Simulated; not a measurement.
# TmCu5, PBE: a self-consistent calculation at fixed positions

Program: an electronic-structure code (development build), plane waves with its own PAW datasets. The cell is strained, with displaced atoms. It was generated, and needn't be a real material.

## Input

Lengths are in Å, energies in eV and positions fractional. Keys for the starting density, mixing and convergence are left out.

```yaml
crystal:
  lattice:
    - [-0.072053, 3.506336, 3.225078]
    - [3.321108, -0.030247, 3.183272]
    - [3.422024, 3.565445, -0.131163]
  atoms:
    - { symbol: Tm, position: [0.987097, 0.995946, 0.00811] }
    - { symbol: Cu, position: [0.62628, 0.611717, 0.633022] }
    - { symbol: Cu, position: [0.127365, 0.618112, 0.632386] }
    - { symbol: Cu, position: [0.618816, 0.626709, 0.116785] }
    - { symbol: Cu, position: [0.643699, 0.108405, 0.623208] }
    - { symbol: Cu, position: [0.260745, 0.250568, 0.251912] }
kpoints:
  mp_grid: { grid: [5, 5, 5], shift: [0.5, 0.5, 0.0] }
magnetization:
  spin_polarized: false
scf:
  occupations: { method: fermi_dirac }
  lower_state_search: "off"
hamiltonian:
  pseudopotentials: { kind: paw }
  xc: pbe
basis:
  ecutwfc: 420
```

## Result

- Free energy: -46037.5018 eV per cell, -7672.9170 eV per atom (its zero depends on the PAW datasets)
- Energy extrapolated to zero smearing: -46037.2891 eV per cell
- Valence electrons: 118
- k-points at the start of the run: 63
- Spin: not polarised

Electrons near each atom are the smooth valence density's integral over a sphere (radii in Å: Tm 1.40, Cu 1.40). The spheres may overlap, only waves up to 11 Å⁻¹ are summed, and the values aren't ionic charges.

| Atom | Electrons |
|---|---|
| Tm 1 | 21.08 |
| Cu 2 | 18.98 |
| Cu 3 | 18.95 |
| Cu 4 | 18.96 |
| Cu 5 | 18.95 |
| Cu 6 | 18.47 |

Long-wave Fourier components of the smooth valence density, as its integral over the cell times exp(-iG·r), in electrons:

| h k l | d, Å | Re | Im |
|---|---|---|---|
| 0 0 1 | 4.045 | -3.37 | 7.38 |
| 1 0 0 | 3.954 | -5.01 | 8.93 |
| 0 1 0 | 3.882 | -4.98 | 6.98 |
| 1 1 1 | 3.835 | -3.05 | -6.03 |
| 1 0 1 | 3.550 | -1.36 | 1.78 |
| 0 1 1 | 3.404 | -0.45 | -0.30 |
| 1 1 0 | 3.266 | 2.67 | 2.88 |
| 1 1 2 | 2.466 | 27.0 | -3.30 |
| 1 -1 0 | 2.448 | 27.1 | 3.01 |
| 0 1 -1 | 2.435 | 26.6 | 3.66 |
| 1 0 -1 | 2.420 | 26.4 | -0.28 |
| 2 1 1 | 2.373 | 25.8 | 0.09 |
| 1 2 1 | 2.298 | 25.7 | -1.48 |
| 1 0 2 | 2.147 | 29.9 | 28.8 |

This state isn't known to be the ground state.
